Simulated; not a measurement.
# O4YClTl2, PBE: a self-consistent calculation at fixed positions

Program: an electronic-structure code (development build), plane waves with its own PAW datasets. The cell is a slab in vacuum. It was generated, and needn't be a real material.

## Input

Lengths are in Å, energies in eV and positions fractional. Keys for the starting density, mixing and convergence are left out.

```yaml
crystal:
  lattice:
    - [3.957775, 0.0, 0.0]
    - [-0.280644, 9.75316, 0.0]
    - [0.0, 0.0, 20.16813697]
  atoms:
    - { symbol: O, position: [0.999525, 0.791812, 0.4955347] }
    - { symbol: O, position: [0.464044, 0.687559, 0.57854312] }
    - { symbol: O, position: [0.926167, 0.054276, 0.55318219] }
    - { symbol: O, position: [0.453555, 0.127481, 0.45477053] }
    - { symbol: "Y", position: [0.972867, 0.98256, 0.42145688] }
    - { symbol: Cl, position: [0.031066, 0.425228, 0.52217187] }
    - { symbol: Tl, position: [0.406444, 0.639694, 0.47141721] }
    - { symbol: Tl, position: [0.465205, 0.147738, 0.5725821] }
kpoints:
  mp_grid: { grid: [5, 2, 1], shift: [0.5, 0.0, 0.0] }
magnetization:
  spin_polarized: false
scf:
  occupations: { method: cold, width: 0.0407 }
  lower_state_search: "off"
hamiltonian:
  pseudopotentials: { kind: paw }
  xc: pbe
efield:
  axis: 3
  dipole_correction: true
  amplitude: -0.272
basis:
  ecutwfc: 420
```

## Result

- Free energy: -30077.9984 eV per cell, -3759.7498 eV per atom (its zero depends on the PAW datasets)
- Energy extrapolated to zero smearing: -30077.9981 eV per cell
- Valence electrons: 68
- k-points at the start of the run: 6
- Spin: not polarised

Electrons near each atom are the smooth valence density's integral over a sphere (radii in Å: O 0.95, Y 1.40, Cl 1.28, Tl 1.40). The spheres may overlap, only waves up to 11 Å⁻¹ are summed, and the values aren't ionic charges.

| Atom | Electrons |
|---|---|
| O 1 | 5.38 |
| O 2 | 5.24 |
| O 3 | 5.44 |
| O 4 | 5.45 |
| Y 5 | 8.65 |
| Cl 6 | 6.08 |
| Tl 7 | 11.17 |
| Tl 8 | 11.15 |

Long-wave Fourier components of the smooth valence density, as its integral over the cell times exp(-iG·r), in electrons:

| h k l | d, Å | Re | Im |
|---|---|---|---|
| 0 0 1 | 20.168 | -63.0 | 2.41 |
| 0 0 2 | 10.084 | 49.6 | -4.06 |
| 0 1 0 | 9.753 | 12.1 | 2.72 |
| 0 1 1 | 8.780 | -6.72 | -4.25 |
| 0 1 -1 | 8.780 | -13.7 | -1.78 |
| 0 1 2 | 7.011 | -1.16 | 5.68 |
| 0 1 -2 | 7.011 | 11.4 | 1.99 |
| 0 0 3 | 6.723 | -31.6 | 4.35 |
| 0 1 3 | 5.535 | 9.40 | -6.49 |
| 0 1 -3 | 5.535 | -6.42 | -3.43 |
| 0 0 4 | 5.042 | 13.6 | -3.10 |
| 0 2 0 | 4.877 | 1.52 | -23.0 |
| 0 2 1 | 4.740 | 2.79 | 17.0 |
| 0 2 -1 | 4.740 | -5.04 | 25.0 |

This state isn't known to be the ground state.
